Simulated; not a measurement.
# Rh12Ti7, r2SCAN: a self-consistent calculation at fixed positions

Program: an electronic-structure code (development build), plane waves with its own PAW datasets. The system is an isolated atom, molecule or cluster in a periodic box.

## Input

Lengths are in Å, energies in eV and positions fractional. Keys for the starting density, mixing and convergence are left out.

```yaml
crystal:
  lattice:
    - [17.232155, 0.0, 0.0]
    - [0.0, 18.476619, 0.0]
    - [0.0, 0.0, 17.34987]
  atoms:
    - { symbol: Rh, position: [0.421128812, 0.395534282, 0.579868262] }
    - { symbol: Rh, position: [0.340945489, 0.517281652, 0.529258376] }
    - { symbol: Ti, position: [0.367181971, 0.502410313, 0.678805464] }
    - { symbol: Rh, position: [0.524142002, 0.4867158, 0.642797066] }
    - { symbol: Rh, position: [0.451238036, 0.600209987, 0.59681669] }
    - { symbol: Rh, position: [0.388382918, 0.420409932, 0.426136671] }
    - { symbol: Ti, position: [0.471176996, 0.301607309, 0.479790396] }
    - { symbol: Rh, position: [0.56663058, 0.387875802, 0.548468524] }
    - { symbol: Rh, position: [0.545578206, 0.403499549, 0.397279575] }
    - { symbol: Ti, position: [0.323388649, 0.535868437, 0.378140778] }
    - { symbol: Rh, position: [0.422951997, 0.626108235, 0.455024606] }
    - { symbol: Rh, position: [0.464448961, 0.520021064, 0.346857656] }
    - { symbol: Ti, position: [0.496667118, 0.505502238, 0.505857256] }
    - { symbol: Rh, position: [0.60055619, 0.584471694, 0.571082325] }
    - { symbol: Rh, position: [0.648398084, 0.48888411, 0.471511678] }
    - { symbol: Rh, position: [0.572024481, 0.605200428, 0.422362792] }
    - { symbol: Ti, position: [0.676611351, 0.467222578, 0.622214094] }
    - { symbol: Ti, position: [0.528384111, 0.698392691, 0.522699457] }
    - { symbol: Ti, position: [0.615941173, 0.508313556, 0.321194536] }
kpoints:
  mp_grid: { grid: [1, 1, 1], shift: [0.0, 0.0, 0.0] }
magnetization:
  spin_polarized: false
scf:
  occupations: { method: gaussian, width: 0.1152 }
  lower_state_search: "off"
hamiltonian:
  pseudopotentials: { kind: paw }
  xc: r2scan
basis:
  ecutwfc: 500
```

## Result

- Free energy: -94487.8879 eV per cell, -4973.0467 eV per atom (its zero depends on the PAW datasets)
- Energy extrapolated to zero smearing: -94487.7296 eV per cell
- Valence electrons: 288
- k-points at the start of the run: 1
- Spin: not polarised

Electrons near each atom are the smooth valence density's integral over a sphere (radii in Å: Rh 1.40, Ti 1.40). The spheres may overlap, only waves up to 11 Å⁻¹ are summed, and the values aren't ionic charges.

| Atom | Electrons |
|---|---|
| Rh 1 | 16.18 |
| Rh 2 | 16.16 |
| Ti 3 | 10.55 |
| Rh 4 | 16.36 |
| Rh 5 | 16.35 |
| Rh 6 | 16.16 |
| Ti 7 | 10.63 |
| Rh 8 | 16.30 |
| Rh 9 | 16.16 |
| Ti 10 | 10.70 |
| Rh 11 | 16.22 |
| Rh 12 | 16.18 |
| Ti 13 | 11.26 |
| Rh 14 | 16.33 |
| Rh 15 | 16.20 |
| Rh 16 | 16.25 |
| Ti 17 | 10.59 |
| Ti 18 | 10.77 |
| Ti 19 | 10.63 |

Long-wave Fourier components of the smooth valence density, as its integral over the cell times exp(-iG·r), in electrons:

| h k l | d, Å | Re | Im |
|---|---|---|---|
| 0 1 0 | 18.477 | -240 | 4.68 |
| 0 0 1 | 17.350 | -234 | -0.18 |
| 1 0 0 | 17.232 | -232 | -5.86 |
| 0 1 1 | 12.648 | 192 | -3.84 |
| 0 1 -1 | 12.648 | 191 | -4.11 |
| 1 1 0 | 12.602 | 189 | 0.91 |
| 1 -1 0 | 12.602 | 190 | 8.60 |
| 1 0 1 | 12.226 | 189 | 5.08 |
| 1 0 -1 | 12.226 | 190 | 3.71 |
| 1 1 1 | 10.196 | -149 | -0.82 |
| 1 1 -1 | 10.196 | -151 | 0.59 |
| 1 -1 1 | 10.196 | -153 | -7.32 |
| 1 -1 -1 | 10.196 | -152 | -5.98 |
| 0 2 0 | 9.238 | 136 | -6.21 |

This state isn't known to be the ground state.
